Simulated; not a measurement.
# CrMg15S16, r2SCAN: a self-consistent calculation at fixed positions

Program: an electronic-structure code (development build), plane waves with its own PAW datasets. The cell is a crystal's, with a point defect. It was generated, and needn't be a real material.

## Input

Lengths are in Å, energies in eV and positions fractional. Keys for the starting density, mixing and convergence are left out.

```yaml
crystal:
  lattice:
    - [-5.22779796, 5.22779796, 5.22779796]
    - [5.22779796, -5.22779796, 5.22779796]
    - [5.22779796, 5.22779796, -5.22779796]
  atoms:
    - { symbol: Cr, position: [0.0, 0.0, 0.0], spin: 4.0 }
    - { symbol: Mg, position: [0.0, 0.25, 0.75] }
    - { symbol: Mg, position: [0.0, 0.5, 0.5] }
    - { symbol: Mg, position: [0.0, 0.75, 0.25] }
    - { symbol: Mg, position: [0.25, 0.0, 0.75] }
    - { symbol: Mg, position: [0.25, 0.25, 0.5] }
    - { symbol: Mg, position: [0.25, 0.5, 0.25] }
    - { symbol: Mg, position: [0.25, 0.75, 0.0] }
    - { symbol: Mg, position: [0.5, 0.0, 0.5] }
    - { symbol: Mg, position: [0.5, 0.25, 0.25] }
    - { symbol: Mg, position: [0.5, 0.5, 0.0] }
    - { symbol: Mg, position: [0.5, 0.75, 0.75] }
    - { symbol: Mg, position: [0.75, 0.0, 0.25] }
    - { symbol: Mg, position: [0.75, 0.25, 0.0] }
    - { symbol: Mg, position: [0.75, 0.5, 0.75] }
    - { symbol: Mg, position: [0.75, 0.75, 0.5] }
    - { symbol: S, position: [0.5, 0.5, 0.5] }
    - { symbol: S, position: [0.5, 0.75, 0.25] }
    - { symbol: S, position: [0.5, 0.0, 0.0] }
    - { symbol: S, position: [0.5, 0.25, 0.75] }
    - { symbol: S, position: [0.75, 0.5, 0.25] }
    - { symbol: S, position: [0.75, 0.75, 0.0] }
    - { symbol: S, position: [0.75, 0.0, 0.75] }
    - { symbol: S, position: [0.75, 0.25, 0.5] }
    - { symbol: S, position: [0.0, 0.5, 0.0] }
    - { symbol: S, position: [0.0, 0.75, 0.75] }
    - { symbol: S, position: [0.0, 0.0, 0.5] }
    - { symbol: S, position: [0.0, 0.25, 0.25] }
    - { symbol: S, position: [0.25, 0.5, 0.75] }
    - { symbol: S, position: [0.25, 0.75, 0.5] }
    - { symbol: S, position: [0.25, 0.0, 0.25] }
    - { symbol: S, position: [0.25, 0.25, 0.0] }
kpoints:
  mp_grid: { grid: [3, 3, 3], shift: [0.5, 0.5, 0.5] }
magnetization:
  spin_polarized: true
scf:
  occupations: { method: fermi_dirac }
hamiltonian:
  pseudopotentials: { kind: paw }
  xc: r2scan
basis:
  ecutwfc: 500
```

## Result

- Free energy: -46823.4502 eV per cell, -1463.2328 eV per atom (its zero depends on the PAW datasets)
- Energy extrapolated to zero smearing: -46823.3826 eV per cell
- Valence electrons: 260
- k-points at the start of the run: 4
- Spin: collinear

Electrons near each atom are the smooth valence density's integral over a sphere (radii in Å: Cr 1.40, Mg 1.40, S 1.32). The spheres may overlap, only waves up to 11 Å⁻¹ are summed, and the values aren't ionic charges. The spin moments are the program's own, from other spheres that don't overlap.

| Atom | Electrons | Spin moment, μB |
|---|---|---|
| Cr 1 | 12.92 | 3.57 |
| Mg 2 | 8.93 | 0.00 |
| Mg 3 | 8.93 | 0.00 |
| Mg 4 | 8.93 | 0.00 |
| Mg 5 | 8.93 | 0.00 |
| Mg 6 | 8.93 | 0.00 |
| Mg 7 | 8.93 | 0.00 |
| Mg 8 | 8.93 | 0.00 |
| Mg 9 | 8.93 | 0.00 |
| Mg 10 | 8.93 | 0.00 |
| Mg 11 | 8.93 | 0.00 |
| Mg 12 | 8.93 | 0.00 |
| Mg 13 | 8.93 | 0.00 |
| Mg 14 | 8.93 | 0.00 |
| Mg 15 | 8.93 | 0.00 |
| Mg 16 | 8.93 | 0.00 |
| S 17 | 5.49 | 0.00 |
| S 18 | 5.48 | 0.00 |
| S 19 | 5.49 | 0.00 |
| S 20 | 5.48 | 0.00 |
| S 21 | 5.48 | 0.00 |
| S 22 | 5.48 | -0.01 |
| S 23 | 5.48 | -0.01 |
| S 24 | 5.48 | 0.00 |
| S 25 | 5.49 | 0.00 |
| S 26 | 5.48 | -0.01 |
| S 27 | 5.49 | 0.00 |
| S 28 | 5.48 | -0.01 |
| S 29 | 5.48 | 0.00 |
| S 30 | 5.48 | 0.00 |
| S 31 | 5.48 | -0.01 |
| S 32 | 5.48 | -0.01 |

Long-wave Fourier components of the smooth valence density, as its integral over the cell times exp(-iG·r), in electrons:

| h k l | d, Å | Re | Im |
|---|---|---|---|
| 0 0 1 | 7.393 | 3.70 | 0.00 |
| 0 1 0 | 7.393 | 3.70 | 0.00 |
| 0 1 -1 | 7.393 | 3.70 | 0.00 |
| 1 0 0 | 7.393 | 3.70 | 0.00 |
| 1 0 -1 | 7.393 | 3.70 | 0.00 |
| 1 -1 0 | 7.393 | 3.70 | 0.00 |
| 1 1 -1 | 5.228 | 3.39 | 0.00 |
| 1 -1 1 | 5.228 | 3.39 | 0.00 |
| 1 -1 -1 | 5.228 | 3.39 | 0.00 |
| 0 1 1 | 4.269 | 3.12 | 0.00 |
| 0 1 -2 | 4.269 | 3.12 | 0.00 |
| 0 2 -1 | 4.269 | 3.12 | 0.00 |
| 1 0 1 | 4.269 | 3.12 | 0.00 |
| 1 0 -2 | 4.269 | 3.12 | 0.00 |

This state isn't known to be the ground state.
